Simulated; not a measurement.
# Al2O4H2Cd, PBE with spin-orbit coupling: a self-consistent calculation at fixed positions

Program: an electronic-structure code (development build), plane waves with its own PAW datasets. The cell is a crystal's, with a point defect. It was generated, and needn't be a real material.

## Input

Lengths are in Å, energies in eV and positions fractional. Keys for the starting density, mixing and convergence are left out.

```yaml
crystal:
  lattice:
    - [5.184493, -0.221351, 0.044165]
    - [-0.198415, 4.558882, 0.032322]
    - [0.026542, 0.02167, 3.386774]
  atoms:
    - { symbol: Al, position: [0.996845, 0.292556, 0.002935] }
    - { symbol: Al, position: [0.501106, 0.71998, 0.496838] }
    - { symbol: O, position: [0.349204, 0.507233, 0.987219] }
    - { symbol: O, position: [0.842011, 0.499641, 0.483808] }
    - { symbol: O, position: [0.642057, 0.994699, 0.996698] }
    - { symbol: O, position: [0.147947, 0.016185, 0.474184] }
    - { symbol: H, position: [0.503942, 0.188471, 0.978589] }
    - { symbol: H, position: [0.023456, 0.796292, 0.49823] }
    - { symbol: Cd, position: [0.109561, 0.703998, 0.100221] }
kpoints:
  mp_grid: { grid: [4, 4, 5], shift: [0.5, 0.0, 0.5] }
magnetization:
  noncollinear: true
  spin_orbit: true
scf:
  occupations: { method: fermi_dirac }
hamiltonian:
  pseudopotentials: { kind: paw_fr }
  xc: pbe
basis:
  ecutwfc: 420
```

## Result

- Free energy: -11622.0254 eV per cell, -1291.3362 eV per atom (its zero depends on the PAW datasets)
- Energy extrapolated to zero smearing: -11621.9904 eV per cell
- Valence electrons: 52
- k-points at the start of the run: 40
- Spin: spinor wavefunctions, with every site's spin moment under 0.01 μB

Electrons near each atom are the smooth valence density's integral over a sphere (radii in Å: Al 1.40, O 0.95, H 0.66, Cd 1.40). The spheres may overlap, only waves up to 11 Å⁻¹ are summed, and the values aren't ionic charges.

| Atom | Electrons |
|---|---|
| Al 1 | 3.26 |
| Al 2 | 2.39 |
| O 3 | 6.08 |
| O 4 | 5.73 |
| O 5 | 5.69 |
| O 6 | 5.82 |
| H 7 | 0.66 |
| H 8 | 0.93 |
| Cd 9 | 21.00 |

Long-wave Fourier components of the smooth valence density, as its integral over the cell times exp(-iG·r), in electrons:

| h k l | d, Å | Re | Im |
|---|---|---|---|
| 1 0 0 | 5.169 | 12.9 | -10.9 |
| 0 1 0 | 4.546 | -4.91 | 15.7 |
| 1 -1 0 | 3.570 | -12.3 | -7.62 |
| 0 0 1 | 3.386 | 11.8 | -9.22 |
| 1 1 0 | 3.276 | 5.20 | 12.2 |
| 1 0 1 | 2.855 | -7.12 | -13.8 |
| 1 0 -1 | 2.810 | 2.42 | 0.00 |
| 0 1 1 | 2.735 | 4.17 | 10.7 |
| 0 1 -1 | 2.697 | -9.84 | 7.36 |
| 2 0 0 | 2.585 | -1.24 | -12.1 |
| 1 -1 1 | 2.457 | -13.4 | 12.7 |
| 1 -1 -1 | 2.456 | -3.79 | 1.63 |
| 1 1 1 | 2.380 | 7.92 | 17.7 |
| 2 -1 0 | 2.335 | -9.56 | -12.9 |

This state isn't known to be the ground state.
